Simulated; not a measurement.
# Sb2I6Rb2, a composed functional: a self-consistent calculation at fixed positions

Program: an electronic-structure code (development build), plane waves with its own PAW datasets. The cell is a known structure type with other elements put in, then strained and with its atoms displaced. It was generated, and needn't be a real material.

## Input

Lengths are in Å, energies in eV and positions fractional. Keys for the starting density, mixing and convergence are left out.

```yaml
crystal:
  lattice:
    - [8.74296, 0.035135, 0.147915]
    - [0.03053, 7.664051, -0.002884]
    - [-1.682908, -0.009489, 6.206016]
  atoms:
    - { symbol: Sb, position: [0.108825, 0.246344, 0.065964] }
    - { symbol: Sb, position: [0.880116, 0.75994, 0.927926] }
    - { symbol: I, position: [0.119427, 0.239353, 0.660654] }
    - { symbol: I, position: [0.874439, 0.750754, 0.331682] }
    - { symbol: I, position: [0.319875, 0.995519, 0.182298] }
    - { symbol: I, position: [0.666091, 0.490016, 0.807346] }
    - { symbol: I, position: [0.678088, 0.968418, 0.820893] }
    - { symbol: I, position: [0.318452, 0.493083, 0.169835] }
    - { symbol: Rb, position: [0.697913, 0.254538, 0.304905] }
    - { symbol: Rb, position: [0.296283, 0.753741, 0.680513] }
kpoints:
  mp_grid: { grid: [2, 3, 3], shift: [0.0, 0.5, 0.0] }
magnetization:
  spin_polarized: false
scf:
  occupations: { method: fermi_dirac }
  lower_state_search: "off"
hamiltonian:
  pseudopotentials: { kind: paw }
  xc: { exchange: pbe, correlation: pbe }
basis:
  ecutwfc: 420
```

## Result

- Free energy: -64583.6037 eV per cell, -6458.3604 eV per atom (its zero depends on the PAW datasets)
- Energy extrapolated to zero smearing: -64583.4774 eV per cell
- Valence electrons: 150
- k-points at the start of the run: 10
- Spin: not polarised

Electrons near each atom are the smooth valence density's integral over a sphere (radii in Å: Sb 1.40, I 1.40, Rb 1.40). The spheres may overlap, only waves up to 11 Å⁻¹ are summed, and the values aren't ionic charges.

| Atom | Electrons |
|---|---|
| Sb 1 | 13.18 |
| Sb 2 | 13.37 |
| I 3 | 15.16 |
| I 4 | 15.17 |
| I 5 | 15.17 |
| I 6 | 15.16 |
| I 7 | 15.33 |
| I 8 | 15.18 |
| Rb 9 | 7.44 |
| Rb 10 | 7.45 |

Long-wave Fourier components of the smooth valence density, as its integral over the cell times exp(-iG·r), in electrons:

| h k l | d, Å | Re | Im |
|---|---|---|---|
| 1 0 0 | 8.477 | 10.5 | 0.28 |
| 0 1 0 | 7.664 | 1.89 | 1.86 |
| 0 0 1 | 6.234 | 27.7 | 0.63 |
| 1 0 -1 | 5.739 | 21.8 | 0.72 |
| 1 1 0 | 5.706 | -22.7 | -1.75 |
| 1 -1 0 | 5.664 | 28.0 | 1.04 |
| 0 1 -1 | 4.838 | 0.39 | 0.56 |
| 0 1 1 | 4.834 | 0.47 | 0.56 |
| 1 1 -1 | 4.607 | -22.3 | 1.66 |
| 1 -1 -1 | 4.580 | 23.3 | -0.62 |
| 1 0 1 | 4.520 | -25.2 | -1.52 |
| 2 0 0 | 4.238 | -36.4 | -1.73 |
| 2 0 -1 | 3.990 | -49.2 | -0.97 |
| 1 1 1 | 3.899 | 4.13 | 2.73 |

This state isn't known to be the ground state.
